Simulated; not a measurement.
# Ce4As4Rh4, r2SCAN: a self-consistent calculation at fixed positions

Program: an electronic-structure code (development build), plane waves with its own PAW datasets. The cell is strained, with displaced atoms. It was generated, and needn't be a real material.

## Input

Lengths are in Å, energies in eV and positions fractional. Keys for the starting density, mixing and convergence are left out.

```yaml
crystal:
  lattice:
    - [7.623775, 0.138383, 0.000223]
    - [0.079119, 4.493043, -0.079313]
    - [0.000218, -0.135596, 7.595588]
  atoms:
    - { symbol: Ce, position: [0.987494, 0.247604, 0.728275] }
    - { symbol: Ce, position: [0.500132, 0.76556, 0.236134] }
    - { symbol: Ce, position: [0.509765, 0.244832, 0.765948] }
    - { symbol: Ce, position: [0.998585, 0.752668, 0.269195] }
    - { symbol: As, position: [0.239143, 0.259278, 0.082099] }
    - { symbol: As, position: [0.256611, 0.745854, 0.592694] }
    - { symbol: As, position: [0.739537, 0.251492, 0.414444] }
    - { symbol: As, position: [0.757087, 0.748927, 0.918849] }
    - { symbol: Rh, position: [0.277308, 0.236505, 0.419796] }
    - { symbol: Rh, position: [0.2256, 0.742467, 0.918392] }
    - { symbol: Rh, position: [0.78234, 0.244553, 0.072978] }
    - { symbol: Rh, position: [0.719262, 0.760805, 0.58148] }
kpoints:
  mp_grid: { grid: [3, 4, 3], shift: [0.0, 0.0, 0.0] }
magnetization:
  spin_polarized: false
scf:
  occupations: { method: fermi_dirac }
  lower_state_search: standard
hamiltonian:
  pseudopotentials: { kind: paw }
  xc: r2scan
basis:
  ecutwfc: 500
```

## Result

- Free energy: -71492.2678 eV per cell, -5957.6890 eV per atom (its zero depends on the PAW datasets)
- Energy extrapolated to zero smearing: -71492.0541 eV per cell
- Valence electrons: 176
- k-points at the start of the run: 19
- Spin: not polarised

Electrons near each atom are the smooth valence density's integral over a sphere (radii in Å: Ce 1.40, As 1.40, Rh 1.40). The spheres may overlap, only waves up to 11 Å⁻¹ are summed, and the values aren't ionic charges.

| Atom | Electrons |
|---|---|
| Ce 1 | 9.27 |
| Ce 2 | 9.26 |
| Ce 3 | 9.28 |
| Ce 4 | 9.26 |
| As 5 | 14.23 |
| As 6 | 14.25 |
| As 7 | 14.26 |
| As 8 | 14.29 |
| Rh 9 | 16.28 |
| Rh 10 | 16.30 |
| Rh 11 | 16.32 |
| Rh 12 | 16.33 |

Long-wave Fourier components of the smooth valence density, as its integral over the cell times exp(-iG·r), in electrons:

| h k l | d, Å | Re | Im |
|---|---|---|---|
| 1 0 0 | 7.620 | -0.07 | 1.30 |
| 0 0 1 | 7.592 | 0.31 | 1.30 |
| 1 0 1 | 5.381 | 7.26 | -0.34 |
| 1 0 -1 | 5.376 | 8.51 | 0.48 |
| 0 1 0 | 4.489 | 1.92 | -0.02 |
| 1 1 0 | 3.929 | -0.08 | 0.78 |
| 0 1 -1 | 3.925 | 20.4 | 0.92 |
| 2 0 0 | 3.810 | -68.1 | -0.10 |
| 1 -1 0 | 3.808 | -1.96 | 2.49 |
| 0 1 1 | 3.805 | -24.8 | -0.78 |
| 0 0 2 | 3.796 | 25.1 | 0.14 |
| 1 1 -1 | 3.534 | 4.67 | -1.48 |
| 1 1 1 | 3.447 | 3.02 | 2.87 |
| 1 -1 1 | 3.447 | -4.49 | 0.50 |

This state isn't known to be the ground state.
